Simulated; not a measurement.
# Ag2Ti2S4, PBE +U: a self-consistent calculation at fixed positions

Program: an electronic-structure code (development build), plane waves with its own PAW datasets. The cell is a known structure type with other elements put in, at an estimated volume. It was generated, and needn't be a real material.

## Input

Lengths are in Å, energies in eV and positions fractional. Keys for the starting density, mixing and convergence are left out.

```yaml
crystal:
  lattice:
    - [3.48680831, 0.0, 6.81421863]
    - [-1.74340415, 3.01966539, 0.0]
    - [3.48680831, 0.0, -6.81421863]
  atoms:
    - { symbol: Ag, position: [0.43915, 0.6667, 0.89415] }
    - { symbol: Ag, position: [0.93915, 0.6667, 0.39415] }
    - { symbol: Ti, position: [0.0, 0.0, 0.0], spin: 4.19 }
    - { symbol: Ti, position: [0.5, 0.0, 0.5], spin: -4.19 }
    - { symbol: S, position: [0.25965, 0.6667, 0.07365] }
    - { symbol: S, position: [0.75965, 0.6667, 0.57365] }
    - { symbol: S, position: [0.24035, 0.3333, 0.42635] }
    - { symbol: S, position: [0.74035, 0.3333, 0.92635] }
kpoints:
  mp_grid: { grid: [3, 6, 3], shift: [0.5, 0.5, 0.5] }
magnetization:
  spin_polarized: true
scf:
  occupations: { method: fermi_dirac }
  lower_state_search: "off"
hamiltonian:
  pseudopotentials: { kind: paw }
  xc: pbe
  hubbard:
    projectors: all-electron-ortho-atomic
    sites: [{ species: Ti, l: d, u_eff: 6.6 }, { species: S, l: p, u_eff: 0.0 }]
    v: [{ species: [Ti, S], l: [d, p], v: 1.23, r_cut: 2.854 }]
basis:
  ecutwfc: 420
```

## Result

- Free energy: -23787.4239 eV per cell, -2973.4280 eV per atom (its zero depends on the PAW datasets)
- Valence electrons: 86
- Spin: collinear
- Total spin moment of the cell: about 0.0 μB

Electrons near each atom are the smooth valence density's integral over a sphere (radii in Å: Ag 1.40, Ti 1.40, S 1.32). The spheres may overlap, only waves up to 11 Å⁻¹ are summed, and the values aren't ionic charges. The spin moments are the program's own, from other spheres that don't overlap.

| Atom | Electrons | Spin moment, μB |
|---|---|---|
| Ag 1 | 17.97 | 0.00 |
| Ag 2 | 17.97 | 0.00 |
| Ti 3 | 11.26 | 0.79 |
| Ti 4 | 11.26 | -0.79 |
| S 5 | 5.62 | -0.01 |
| S 6 | 5.62 | 0.01 |
| S 7 | 5.64 | 0.00 |
| S 8 | 5.64 | 0.00 |

Long-wave Fourier components of the smooth valence density, as its integral over the cell times exp(-iG·r), in electrons:

| h k l | d, Å | Re | Im |
|---|---|---|---|
| 1 0 -1 | 6.814 | -4.09 | 9.60 |
| 2 0 -2 | 3.407 | 30.0 | -14.7 |
| 0 1 0 | 3.020 | -3.43 | 22.0 |
| 1 0 1 | 3.020 | -3.40 | -22.0 |
| 1 -1 1 | 3.020 | -3.45 | 22.0 |
| 1 1 -1 | 2.761 | 24.7 | -23.0 |
| 1 -1 -1 | 2.761 | 21.6 | 16.4 |
| 0 0 2 | 2.761 | 24.8 | 23.0 |
| 2 0 0 | 2.761 | 21.6 | 16.4 |
| 0 1 -2 | 2.761 | 21.6 | 16.4 |
| 2 -1 0 | 2.761 | 24.8 | -23.0 |
| 3 0 -3 | 2.271 | -7.31 | 14.7 |
| 2 1 -2 | 2.260 | 17.2 | 19.6 |
| 2 -1 -2 | 2.260 | -8.03 | -9.10 |

This state isn't known to be the ground state.
